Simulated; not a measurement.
# Y2Zr, PBE: a self-consistent calculation at fixed positions

Program: an electronic-structure code (development build), plane waves with its own PAW datasets. The cell is a known structure type with other elements put in, at an estimated volume. It was generated, and needn't be a real material.

## Input

Lengths are in Å, energies in eV and positions fractional. Keys for the starting density, mixing and convergence are left out.

```yaml
crystal:
  lattice:
    - [-2.379263, 2.379263, 3.023279]
    - [2.379263, -2.379263, 3.023279]
    - [2.379263, 2.379263, -3.023279]
  atoms:
    - { symbol: "Y", position: [0.75, 0.25, 0.5] }
    - { symbol: "Y", position: [0.25, 0.75, 0.5] }
    - { symbol: Zr, position: [0.0, 0.0, 0.0] }
kpoints:
  mp_grid: { grid: [5, 5, 5], shift: [0.0, 0.0, 0.0] }
magnetization:
  spin_polarized: false
scf:
  occupations: { method: methfessel_paxton, width: 0.0627 }
  lower_state_search: "off"
hamiltonian:
  pseudopotentials: { kind: paw }
  xc: pbe
basis:
  ecutwfc: 420
```

## Result

- Free energy: -11876.6175 eV per cell, -3958.8725 eV per atom (its zero depends on the PAW datasets)
- Energy extrapolated to zero smearing: -11876.6177 eV per cell
- Valence electrons: 34
- k-points at the start of the run: 18
- Spin: not polarised

Electrons near each atom are the smooth valence density's integral over a sphere (radii in Å: Y 1.40, Zr 1.40). The spheres may overlap, only waves up to 11 Å⁻¹ are summed, and the values aren't ionic charges.

| Atom | Electrons |
|---|---|
| Y 1 | 9.37 |
| Y 2 | 9.37 |
| Zr 3 | 10.68 |

Long-wave Fourier components of the smooth valence density, as its integral over the cell times exp(-iG·r), in electrons:

| h k l | d, Å | Re | Im |
|---|---|---|---|
| 0 1 0 | 3.739 | 7.46 | 0.00 |
| 0 1 -1 | 3.739 | 7.46 | 0.00 |
| 1 0 0 | 3.739 | 7.46 | 0.00 |
| 1 0 -1 | 3.739 | 7.46 | 0.00 |
| 0 0 1 | 3.365 | -5.17 | 0.00 |
| 1 -1 0 | 3.365 | -5.17 | 0.00 |
| 1 1 -1 | 3.023 | -4.46 | 0.00 |
| 1 -1 1 | 2.379 | 12.1 | 0.00 |
| 1 -1 -1 | 2.379 | 12.1 | 0.00 |
| 0 2 -1 | 2.249 | 11.0 | 0.00 |
| 1 1 0 | 2.249 | 11.0 | 0.00 |
| 1 1 -2 | 2.249 | 11.0 | 0.00 |
| 2 0 -1 | 2.249 | 11.0 | 0.00 |
| 0 1 1 | 2.007 | 3.09 | 0.00 |

This state isn't known to be the ground state.
